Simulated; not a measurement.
# Pb3La, a composed functional: a self-consistent calculation at fixed positions

Program: an electronic-structure code (development build), plane waves with its own PAW datasets. The cell is a known structure type with other elements put in, then strained and with its atoms displaced. It was generated, and needn't be a real material.

## Input

Lengths are in Å, energies in eV and positions fractional. Keys for the starting density, mixing and convergence are left out.

```yaml
crystal:
  lattice:
    - [4.867615, 0.000736, -0.002984]
    - [0.000736, 4.862663, 0.001838]
    - [-0.002984, 0.001838, 4.867698]
  atoms:
    - { symbol: Pb, position: [0.983426, 0.568377, 0.563558] }
    - { symbol: Pb, position: [0.55062, 0.961803, 0.483985] }
    - { symbol: Pb, position: [0.408522, 0.509751, 0.036805] }
    - { symbol: La, position: [0.951774, 0.054465, 0.972415] }
kpoints:
  mp_grid: { grid: [4, 4, 4], shift: [0.0, 0.5, 0.0] }
magnetization:
  spin_polarized: false
scf:
  occupations: { method: fermi_dirac }
  lower_state_search: "off"
hamiltonian:
  pseudopotentials: { kind: paw }
  xc: { exchange: r2scan, correlation: pbe }
basis:
  ecutwfc: 500
```

## Result

- Free energy: -42022.1897 eV per cell, -10505.5474 eV per atom (its zero depends on the PAW datasets)
- Energy extrapolated to zero smearing: -42022.1505 eV per cell
- Valence electrons: 53
- k-points at the start of the run: 32
- Spin: not polarised

Electrons near each atom are the smooth valence density's integral over a sphere (radii in Å: Pb 1.40, La 1.40). The spheres may overlap, only waves up to 11 Å⁻¹ are summed, and the values aren't ionic charges.

| Atom | Electrons |
|---|---|
| Pb 1 | 12.17 |
| Pb 2 | 12.14 |
| Pb 3 | 12.10 |
| La 4 | 8.28 |

Long-wave Fourier components of the smooth valence density, as its integral over the cell times exp(-iG·r), in electrons:

| h k l | d, Å | Re | Im |
|---|---|---|---|
| 0 0 1 | 4.868 | -3.11 | 1.89 |
| 1 0 0 | 4.868 | -1.72 | 0.79 |
| 0 1 0 | 4.863 | -3.36 | 5.26 |
| 1 0 -1 | 3.444 | -0.81 | -13.2 |
| 0 1 1 | 3.442 | -5.70 | -7.45 |
| 1 1 0 | 3.441 | -4.38 | 7.44 |
| 1 0 1 | 3.440 | -3.60 | 0.04 |
| 1 -1 0 | 3.440 | -3.92 | 8.17 |
| 0 1 -1 | 3.439 | -4.14 | -5.30 |
| 1 -1 -1 | 2.811 | 17.3 | 8.22 |
| 1 1 -1 | 2.810 | 22.3 | 3.25 |
| 1 1 1 | 2.809 | 22.3 | -2.04 |
| 1 -1 1 | 2.807 | 21.9 | 3.15 |
| 0 0 2 | 2.434 | 17.3 | -4.77 |

This state isn't known to be the ground state.
